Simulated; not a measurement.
# Cd2S4O10, r2SCAN: a self-consistent calculation at fixed positions

Program: an electronic-structure code (development build), plane waves with its own PAW datasets. The cell is a known structure type with other elements put in, at an estimated volume. It was generated, and needn't be a real material.

## Input

Lengths are in Å, energies in eV and positions fractional. Keys for the starting density, mixing and convergence are left out.

```yaml
crystal:
  lattice:
    - [3.858871, 5.443489, 0.0]
    - [3.858871, -5.443489, 0.0]
    - [2.840685, 0.0, -5.045522]
  atoms:
    - { symbol: Cd, position: [0.58867, 0.41133, 0.75] }
    - { symbol: Cd, position: [0.41133, 0.58867, 0.25] }
    - { symbol: S, position: [0.28494, 0.00388, 0.38141] }
    - { symbol: S, position: [0.99612, 0.71506, 0.11859] }
    - { symbol: S, position: [0.71506, 0.99612, 0.61859] }
    - { symbol: S, position: [0.00388, 0.28494, 0.88141] }
    - { symbol: O, position: [0.4752, 0.9204, 0.2771] }
    - { symbol: O, position: [0.0796, 0.5248, 0.2229] }
    - { symbol: O, position: [0.5248, 0.0796, 0.7229] }
    - { symbol: O, position: [0.9204, 0.4752, 0.7771] }
    - { symbol: O, position: [0.4043, 0.2749, 0.1825] }
    - { symbol: O, position: [0.7251, 0.5957, 0.3175] }
    - { symbol: O, position: [0.5957, 0.7251, 0.8175] }
    - { symbol: O, position: [0.2749, 0.4043, 0.6825] }
    - { symbol: O, position: [0.0865, 0.9135, 0.25] }
    - { symbol: O, position: [0.9135, 0.0865, 0.75] }
kpoints:
  mp_grid: { grid: [3, 3, 4], shift: [0.5, 0.5, 0.0] }
magnetization:
  spin_polarized: false
scf:
  occupations: { method: gaussian, width: 0.0412 }
  lower_state_search: "off"
hamiltonian:
  pseudopotentials: { kind: paw }
  xc: r2scan
basis:
  ecutwfc: 500
```

## Result

- Free energy: -25836.9426 eV per cell, -1614.8089 eV per atom (its zero depends on the PAW datasets)
- Energy extrapolated to zero smearing: -25836.9426 eV per cell
- Valence electrons: 124
- k-points at the start of the run: 14
- Spin: not polarised

Electrons near each atom are the smooth valence density's integral over a sphere (radii in Å: Cd 1.40, S 1.32, O 0.95). The spheres may overlap, only waves up to 11 Å⁻¹ are summed, and the values aren't ionic charges.

| Atom | Electrons |
|---|---|
| Cd 1 | 18.85 |
| Cd 2 | 18.85 |
| S 3 | 6.85 |
| S 4 | 6.85 |
| S 5 | 6.85 |
| S 6 | 6.85 |
| O 7 | 5.81 |
| O 8 | 5.81 |
| O 9 | 5.81 |
| O 10 | 5.81 |
| O 11 | 5.83 |
| O 12 | 5.83 |
| O 13 | 5.83 |
| O 14 | 5.83 |
| O 15 | 5.80 |
| O 16 | 5.80 |

Long-wave Fourier components of the smooth valence density, as its integral over the cell times exp(-iG·r), in electrons:

| h k l | d, Å | Re | Im |
|---|---|---|---|
| 0 1 0 | 5.721 | -25.4 | 0.00 |
| 1 0 0 | 5.721 | -25.4 | 0.00 |
| 1 -1 0 | 5.444 | 11.4 | 0.00 |
| 0 1 1 | 4.944 | 23.3 | 0.00 |
| 1 0 1 | 4.944 | -23.3 | 0.00 |
| 1 -1 1 | 3.700 | 3.93 | 0.00 |
| 1 -1 -1 | 3.700 | -3.93 | 0.00 |
| 1 1 0 | 3.363 | 12.5 | 0.00 |
| 1 -2 0 | 3.194 | -3.68 | 0.00 |
| 2 -1 0 | 3.194 | -3.68 | 0.00 |
| 0 1 -1 | 3.182 | -29.6 | 0.00 |
| 1 0 -1 | 3.182 | 29.6 | 0.00 |
| 0 2 1 | 3.106 | -29.9 | 0.00 |
| 2 0 1 | 3.106 | 29.9 | 0.00 |

This state isn't known to be the ground state.
